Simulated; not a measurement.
# Li6Ge2B, PBE: a self-consistent calculation at fixed positions

Program: an electronic-structure code (development build), plane waves with its own PAW datasets. The system is an isolated atom, molecule or cluster in a periodic box.

## Input

Lengths are in Å, energies in eV and positions fractional. Keys for the starting density, mixing and convergence are left out.

```yaml
crystal:
  lattice:
    - [16.311505, 0.0, 0.0]
    - [0.0, 16.311505, 0.0]
    - [0.0, 0.0, 16.311505]
  atoms:
    - { symbol: Li, position: [0.365380083, 0.577722984, 0.570313243] }
    - { symbol: Li, position: [0.5, 0.344554032, 0.570313243] }
    - { symbol: Li, position: [0.365380083, 0.422277016, 0.434994808] }
    - { symbol: Li, position: [0.634619917, 0.577722984, 0.570313243] }
    - { symbol: Li, position: [0.5, 0.655445968, 0.434994808] }
    - { symbol: Ge, position: [0.5, 0.5, 0.5] }
    - { symbol: B, position: [0.5, 0.5, 0.342914869] }
    - { symbol: Li, position: [0.634619917, 0.422277016, 0.434994808] }
    - { symbol: Ge, position: [0.5, 0.5, 0.655371072] }
kpoints:
  mp_grid: { grid: [1, 1, 1], shift: [0.0, 0.0, 0.0] }
magnetization:
  spin_polarized: false
scf:
  occupations: { method: gaussian, width: 0.1376 }
  lower_state_search: "off"
hamiltonian:
  pseudopotentials: { kind: paw }
  xc: pbe
basis:
  ecutwfc: 420
```

## Result

- Free energy: -9965.1242 eV per cell, -1107.2360 eV per atom (its zero depends on the PAW datasets)
- Energy extrapolated to zero smearing: -9965.0543 eV per cell
- Valence electrons: 49
- k-points at the start of the run: 1
- Spin: not polarised

Electrons near each atom are the smooth valence density's integral over a sphere (radii in Å: Li 1.40, Ge 1.40, B 1.15). The spheres may overlap, only waves up to 11 Å⁻¹ are summed, and the values aren't ionic charges.

| Atom | Electrons |
|---|---|
| Li 1 | 2.33 |
| Li 2 | 2.33 |
| Li 3 | 2.31 |
| Li 4 | 2.33 |
| Li 5 | 2.31 |
| Ge 6 | 12.83 |
| B 7 | 2.02 |
| Li 8 | 2.31 |
| Ge 9 | 12.65 |

Long-wave Fourier components of the smooth valence density, as its integral over the cell times exp(-iG·r), in electrons:

| h k l | d, Å | Re | Im |
|---|---|---|---|
| 0 0 1 | 16.311 | -38.7 | 9.25 |
| 0 1 0 | 16.311 | -44.3 | 0.00 |
| 1 0 0 | 16.311 | -44.3 | 0.00 |
| 0 1 1 | 11.534 | 34.5 | -9.08 |
| 0 1 -1 | 11.534 | 34.9 | 9.08 |
| 1 0 1 | 11.534 | 34.7 | -9.08 |
| 1 0 -1 | 11.534 | 34.7 | 9.08 |
| 1 1 0 | 11.534 | 40.3 | 0.00 |
| 1 -1 0 | 11.534 | 40.3 | 0.00 |
| 1 1 1 | 9.418 | -31.6 | 8.92 |
| 1 1 -1 | 9.418 | -30.9 | -8.91 |
| 1 -1 1 | 9.418 | -30.9 | 8.91 |
| 1 -1 -1 | 9.418 | -31.6 | -8.92 |
| 0 0 2 | 8.156 | 17.3 | -10.1 |

This state isn't known to be the ground state.
